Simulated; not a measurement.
# S2Pu2, LDA: a self-consistent calculation at fixed positions

Program: an electronic-structure code (development build), plane waves with its own PAW datasets. The cell is a known structure type with other elements put in, at an estimated volume, with no exact symmetry. It was generated, and needn't be a real material.

## Input

Lengths are in Å, energies in eV and positions fractional. Keys for the starting density, mixing and convergence are left out.

```yaml
crystal:
  lattice:
    - [-2.90095, -0.01077, 2.76994]
    - [2.72614, -0.015737, 2.595129]
    - [-0.004967, 5.640153, -0.026507]
  atoms:
    - { symbol: S, position: [0.90586, 0.061359, 0.533626] }
    - { symbol: S, position: [0.426432, 0.458133, 0.030005] }
    - { symbol: Pu, position: [0.93681, 0.970902, 0.967535], spin: 3.34, spin_axis: [0.0, 0.0, 1.0] }
    - { symbol: Pu, position: [0.365842, 0.556801, 0.523711], spin: 3.34, spin_axis: [0.86603, 0.0, 0.5] }
kpoints:
  mp_grid: { grid: [5, 5, 3], shift: [0.0, 0.0, 0.5] }
magnetization:
  noncollinear: true
  spin_orbit: false
scf:
  occupations: { method: fermi_dirac, width: 0.0733 }
hamiltonian:
  pseudopotentials: { kind: paw }
  xc: lda
basis:
  ecutwfc: 420
```

## Result

The moments were held by a constraint that the input above leaves out: spin_locking {"lock_directions": true}.

- Free energy: -31100.5480 eV per cell, -7775.1370 eV per atom (its zero depends on the PAW datasets)
- Energy extrapolated to zero smearing: -31100.4405 eV per cell
- Valence electrons: 44
- k-points at the start of the run: 38
- Spin: spinor wavefunctions
- Total spin moment of the cell: about (4.7, 0.0, 8.2) μB

Electrons near each atom are the smooth valence density's integral over a sphere (radii in Å: S 1.32, Pu 1.40). The spheres may overlap, only waves up to 11 Å⁻¹ are summed, and the values aren't ionic charges. The spin moments are the program's own, under a smooth weight round each atom that overlaps its neighbours', so an atom can show some of a neighbour's spin and they needn't add up to the total.

| Atom | Electrons | Spin moment (x, y, z), μB |
|---|---|---|
| S 1 | 5.67 | 0.04, 0.00, 0.07 |
| S 2 | 5.53 | 0.01, 0.00, 0.04 |
| Pu 3 | 13.46 | 0.01, 0.00, 4.33 |
| Pu 4 | 13.42 | 3.77, 0.00, 2.19 |

Long-wave Fourier components of the smooth valence density, as the integral over the cell of the density times exp(-iG·r), in electrons:

| h k l | d, Å | Re | Im |
|---|---|---|---|
| 0 0 1 | 5.640 | -0.10 | 4.57 |
| 1 0 0 | 4.006 | 2.39 | -3.25 |
| 0 1 0 | 3.760 | 0.32 | 2.81 |
| 1 0 -1 | 3.275 | 8.18 | 4.51 |
| 1 0 1 | 3.257 | 7.48 | 8.09 |
| 0 1 -1 | 3.140 | 10.3 | -2.59 |
| 0 1 1 | 3.116 | 8.98 | 0.57 |
| 0 0 2 | 2.820 | 17.2 | -1.14 |
| 1 -1 0 | 2.809 | 12.8 | 10.3 |
| 1 1 0 | 2.678 | 14.5 | 8.25 |
| 1 -1 1 | 2.517 | 2.87 | -3.88 |
| 1 -1 -1 | 2.512 | 5.49 | -6.55 |
| 1 1 -1 | 2.429 | 0.18 | -0.61 |
| 1 1 1 | 2.410 | -1.51 | 2.86 |

An open f shell has many self-consistent states, and a run often ends in a higher one.
